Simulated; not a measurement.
# La3Hf, PBE: a self-consistent calculation at fixed positions

Program: an electronic-structure code (development build), plane waves with its own PAW datasets. The cell is a known structure type with other elements put in, at an estimated volume. It was generated, and needn't be a real material.

## Input

Lengths are in Å, energies in eV and positions fractional. Keys for the starting density, mixing and convergence are left out.

```yaml
crystal:
  lattice:
    - [5.057389, 0.0, 0.0]
    - [0.0, 5.057389, 0.0]
    - [0.0, 0.0, 5.057389]
  atoms:
    - { symbol: La, position: [0.0, 0.5, 0.5] }
    - { symbol: La, position: [0.5, 0.0, 0.5] }
    - { symbol: La, position: [0.5, 0.5, 0.0] }
    - { symbol: Hf, position: [0.0, 0.0, 0.0] }
kpoints:
  mp_grid: { grid: [4, 4, 4], shift: [0.5, 0.5, 0.5] }
magnetization:
  spin_polarized: false
scf:
  occupations: { method: fermi_dirac, width: 0.1381 }
  lower_state_search: "off"
hamiltonian:
  pseudopotentials: { kind: paw }
  xc: pbe
basis:
  ecutwfc: 420
```

## Result

- Free energy: -34471.0466 eV per cell, -8617.7616 eV per atom (its zero depends on the PAW datasets)
- Energy extrapolated to zero smearing: -34470.8453 eV per cell
- Valence electrons: 59
- k-points at the start of the run: 4
- Spin: not polarised

Electrons near each atom are the smooth valence density's integral over a sphere (radii in Å: La 1.40, Hf 1.40). The spheres may overlap, only waves up to 11 Å⁻¹ are summed, and the values aren't ionic charges.

| Atom | Electrons |
|---|---|
| La 1 | 8.32 |
| La 2 | 8.32 |
| La 3 | 8.32 |
| Hf 4 | 23.78 |

Long-wave Fourier components of the smooth valence density, as its integral over the cell times exp(-iG·r), in electrons:

| h k l | d, Å | Re | Im |
|---|---|---|---|
| 0 0 1 | 5.057 | 14.7 | 0.00 |
| 0 1 0 | 5.057 | 14.7 | 0.00 |
| 1 0 0 | 5.057 | 14.7 | 0.00 |
| 0 1 1 | 3.576 | 14.0 | 0.00 |
| 0 1 -1 | 3.576 | 14.0 | 0.00 |
| 1 0 1 | 3.576 | 14.0 | 0.00 |
| 1 0 -1 | 3.576 | 14.0 | 0.00 |
| 1 1 0 | 3.576 | 14.0 | 0.00 |
| 1 -1 0 | 3.576 | 14.0 | 0.00 |
| 1 1 1 | 2.920 | 28.2 | 0.00 |
| 1 1 -1 | 2.920 | 28.2 | 0.00 |
| 1 -1 1 | 2.920 | 28.2 | 0.00 |
| 1 -1 -1 | 2.920 | 28.2 | 0.00 |
| 0 0 2 | 2.529 | 23.8 | 0.00 |

This state isn't known to be the ground state.
